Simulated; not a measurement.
# Rb2S2Na2, PBEsol: a self-consistent calculation at fixed positions

Program: an electronic-structure code (development build), plane waves with its own PAW datasets. The cell is a known structure type with other elements put in, then strained and with its atoms displaced. It was generated, and needn't be a real material. It carries a charge of +1 e.

## Input

Lengths are in Å, energies in eV and positions fractional. Keys for the starting density, mixing and convergence are left out.

```yaml
crystal:
  lattice:
    - [4.823793, -0.006034, 0.001543]
    - [-0.006034, 4.789833, 0.010182]
    - [0.002501, 0.016501, 7.72704]
  atoms:
    - { symbol: Rb, position: [0.29076, 0.328066, 0.635643], spin: 0.1667 }
    - { symbol: Rb, position: [0.731284, 0.661184, 0.378667], spin: 0.1667 }
    - { symbol: S, position: [0.265878, 0.297997, 0.25521], spin: 0.1667 }
    - { symbol: S, position: [0.68362, 0.80344, 0.788518], spin: 0.1667 }
    - { symbol: Na, position: [0.742825, 0.267603, 0.015551], spin: 0.1667 }
    - { symbol: Na, position: [0.268118, 0.730376, 0.997304], spin: 0.1667 }
kpoints:
  mp_grid: { grid: [4, 4, 3], shift: [0.5, 0.5, 0.0] }
magnetization:
  spin_polarized: true
scf:
  occupations: { method: fermi_dirac, width: 0.0809 }
hamiltonian:
  pseudopotentials: { kind: paw }
  xc: pbesol
basis:
  ecutwfc: 420
total_charge: 1.0
```

## Result

- Free energy: -11164.0229 eV per cell, -1860.6705 eV per atom (its zero depends on the PAW datasets)
- Energy extrapolated to zero smearing: -11163.9493 eV per cell
- Valence electrons: 47
- k-points at the start of the run: 24
- Spin: collinear
- Total spin moment of the cell: about 0.9 μB

Electrons near each atom are the smooth valence density's integral over a sphere (radii in Å: Rb 1.40, S 1.32, Na 1.40). The spheres may overlap, only waves up to 11 Å⁻¹ are summed, and the values aren't ionic charges. The spin moments are the program's own, from other spheres that don't overlap.

| Atom | Electrons | Spin moment, μB |
|---|---|---|
| Rb 1 | 7.46 | 0.01 |
| Rb 2 | 7.46 | 0.01 |
| S 3 | 5.10 | 0.37 |
| S 4 | 5.10 | 0.28 |
| Na 5 | 8.21 | 0.00 |
| Na 6 | 8.26 | 0.00 |

Long-wave Fourier components of the smooth valence density, as the integral over the cell of the density times exp(-iG·r), in electrons:

| h k l | d, Å | Re | Im |
|---|---|---|---|
| 0 0 1 | 7.727 | 7.15 | -0.34 |
| 1 0 0 | 4.824 | -5.94 | -0.16 |
| 0 1 0 | 4.790 | -7.99 | -0.26 |
| 1 0 1 | 4.093 | 1.18 | -1.24 |
| 1 0 -1 | 4.091 | -1.48 | 2.37 |
| 0 1 1 | 4.079 | 1.31 | 3.48 |
| 0 1 -1 | 4.063 | 3.81 | -1.75 |
| 0 0 2 | 3.864 | 6.74 | 0.91 |
| 1 -1 0 | 3.403 | 0.91 | 2.49 |
| 1 1 0 | 3.395 | 0.47 | 0.88 |
| 1 -1 -1 | 3.117 | -15.0 | 1.41 |
| 1 1 1 | 3.112 | 14.7 | -1.17 |
| 1 -1 1 | 3.111 | -22.0 | 1.94 |
| 1 1 -1 | 3.104 | 20.2 | 0.28 |

This state isn't known to be the ground state.
